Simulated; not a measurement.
# Os2SiFLa, PBE: a self-consistent calculation at fixed positions

Program: an electronic-structure code (development build), plane waves with its own PAW datasets. The cell is a crystal's, with a point defect. It was generated, and needn't be a real material.

## Input

Lengths are in Å, energies in eV and positions fractional. Keys for the starting density, mixing and convergence are left out.

```yaml
crystal:
  lattice:
    - [-0.015082, 4.119428, 0.009047]
    - [4.066112, -0.015082, 0.001699]
    - [2.023479, 2.041336, -5.0261]
  atoms:
    - { symbol: Os, position: [0.748788, 0.250905, 0.491265] }
    - { symbol: Os, position: [0.238287, 0.784433, 0.491069] }
    - { symbol: Si, position: [0.345223, 0.338204, 0.247535] }
    - { symbol: F, position: [0.655623, 0.624042, 0.728739] }
    - { symbol: La, position: [0.00334, 0.985144, 0.985895] }
kpoints:
  mp_grid: { grid: [5, 5, 4], shift: [0.5, 0.0, 0.0] }
magnetization:
  spin_polarized: false
scf:
  occupations: { method: fermi_dirac, width: 0.0156 }
  lower_state_search: "off"
hamiltonian:
  pseudopotentials: { kind: paw }
  xc: pbe
basis:
  ecutwfc: 420
```

## Result

- Free energy: -30460.6996 eV per cell, -6092.1399 eV per atom (its zero depends on the PAW datasets)
- Energy extrapolated to zero smearing: -30460.6988 eV per cell
- Valence electrons: 54
- k-points at the start of the run: 51
- Spin: not polarised

Electrons near each atom are the smooth valence density's integral over a sphere (radii in Å: Os 1.40, Si 1.40, F 0.96, La 1.40). The spheres may overlap, only waves up to 11 Å⁻¹ are summed, and the values aren't ionic charges.

| Atom | Electrons |
|---|---|
| Os 1 | 14.91 |
| Os 2 | 15.02 |
| Si 3 | 4.23 |
| F 4 | 6.65 |
| La 5 | 8.29 |

Long-wave Fourier components of the smooth valence density, as its integral over the cell times exp(-iG·r), in electrons:

| h k l | d, Å | Re | Im |
|---|---|---|---|
| 0 0 1 | 5.031 | -19.3 | 2.75 |
| 1 0 0 | 3.818 | 2.10 | 3.22 |
| 1 0 1 | 3.807 | -1.00 | -2.60 |
| 0 1 0 | 3.771 | 2.86 | 2.84 |
| 0 1 1 | 3.769 | -1.94 | -2.58 |
| 1 -1 0 | 2.905 | -7.24 | -4.18 |
| 1 1 1 | 2.883 | -7.56 | 1.13 |
| 1 0 -1 | 2.607 | 7.42 | 1.66 |
| 1 0 2 | 2.595 | 7.50 | -2.19 |
| 0 1 -1 | 2.588 | 5.69 | 3.05 |
| 0 1 2 | 2.586 | 9.03 | -1.19 |
| 1 -1 -1 | 2.518 | 15.8 | -3.25 |
| 0 0 2 | 2.516 | 11.9 | 1.11 |
| 1 -1 1 | 2.513 | 17.3 | 7.31 |

This state isn't known to be the ground state.
